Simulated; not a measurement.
# F6HoCdDy, r2SCAN: a self-consistent calculation at fixed positions

Program: an electronic-structure code (development build), plane waves with its own PAW datasets. The cell is a crystal's, with a point defect. It was generated, and needn't be a real material.

## Input

Lengths are in Å, energies in eV and positions fractional. Keys for the starting density, mixing and convergence are left out.

```yaml
crystal:
  lattice:
    - [-0.15887, 4.432365, 4.648128]
    - [4.574031, -0.116147, 4.605405]
    - [4.51246, 4.328072, -0.054577]
  atoms:
    - { symbol: F, position: [0.778775, 0.22752, 0.22004] }
    - { symbol: F, position: [0.27112, 0.709136, 0.236903] }
    - { symbol: F, position: [0.236121, 0.774737, 0.7498] }
    - { symbol: F, position: [0.75876, 0.2626, 0.739096] }
    - { symbol: F, position: [0.209343, 0.231298, 0.800174] }
    - { symbol: F, position: [0.762139, 0.783068, 0.230632] }
    - { symbol: Ho, position: [0.530223, 0.461665, 0.528507] }
    - { symbol: Cd, position: [0.029593, 0.011936, 0.013374] }
    - { symbol: Dy, position: [0.712494, 0.675848, 0.7762] }
kpoints:
  mp_grid: { grid: [4, 4, 4], shift: [0.5, 0.0, 0.0] }
magnetization:
  spin_polarized: false
scf:
  occupations: { method: fermi_dirac }
  lower_state_search: standard
hamiltonian:
  pseudopotentials: { kind: paw }
  xc: r2scan
basis:
  ecutwfc: 500
```

## Result

- Free energy: -35076.5203 eV per cell, -3897.3911 eV per atom (its zero depends on the PAW datasets)
- Energy extrapolated to zero smearing: -35076.1376 eV per cell
- Valence electrons: 103
- k-points at the start of the run: 32
- Spin: not polarised

Electrons near each atom are the smooth valence density's integral over a sphere (radii in Å: F 0.96, Ho 1.40, Cd 1.40, Dy 1.40). The spheres may overlap, only waves up to 11 Å⁻¹ are summed, and the values aren't ionic charges.

| Atom | Electrons |
|---|---|
| F 1 | 6.75 |
| F 2 | 6.72 |
| F 3 | 6.68 |
| F 4 | 6.79 |
| F 5 | 6.80 |
| F 6 | 6.67 |
| Ho 7 | 19.04 |
| Cd 8 | 19.14 |
| Dy 9 | 17.70 |

Long-wave Fourier components of the smooth valence density, as its integral over the cell times exp(-iG·r), in electrons:

| h k l | d, Å | Re | Im |
|---|---|---|---|
| 1 0 0 | 5.393 | -0.87 | 16.3 |
| 0 1 0 | 5.330 | -5.52 | 9.06 |
| 0 0 1 | 5.227 | 6.66 | 17.6 |
| 1 1 1 | 5.147 | 11.8 | -17.3 |
| 1 1 0 | 4.653 | 34.2 | -15.0 |
| 0 1 1 | 4.618 | 30.7 | -7.12 |
| 1 0 1 | 4.434 | 28.4 | -10.6 |
| 1 0 -1 | 3.313 | 30.9 | 1.35 |
| 1 -1 0 | 3.279 | 29.6 | -6.60 |
| 1 2 1 | 3.244 | 22.9 | 9.67 |
| 0 1 -1 | 3.216 | 27.3 | 12.0 |
| 2 1 1 | 3.205 | 24.1 | -2.42 |
| 1 1 2 | 3.123 | 27.2 | -10.0 |
| 1 -1 -1 | 2.830 | -4.48 | -7.80 |

This state isn't known to be the ground state.
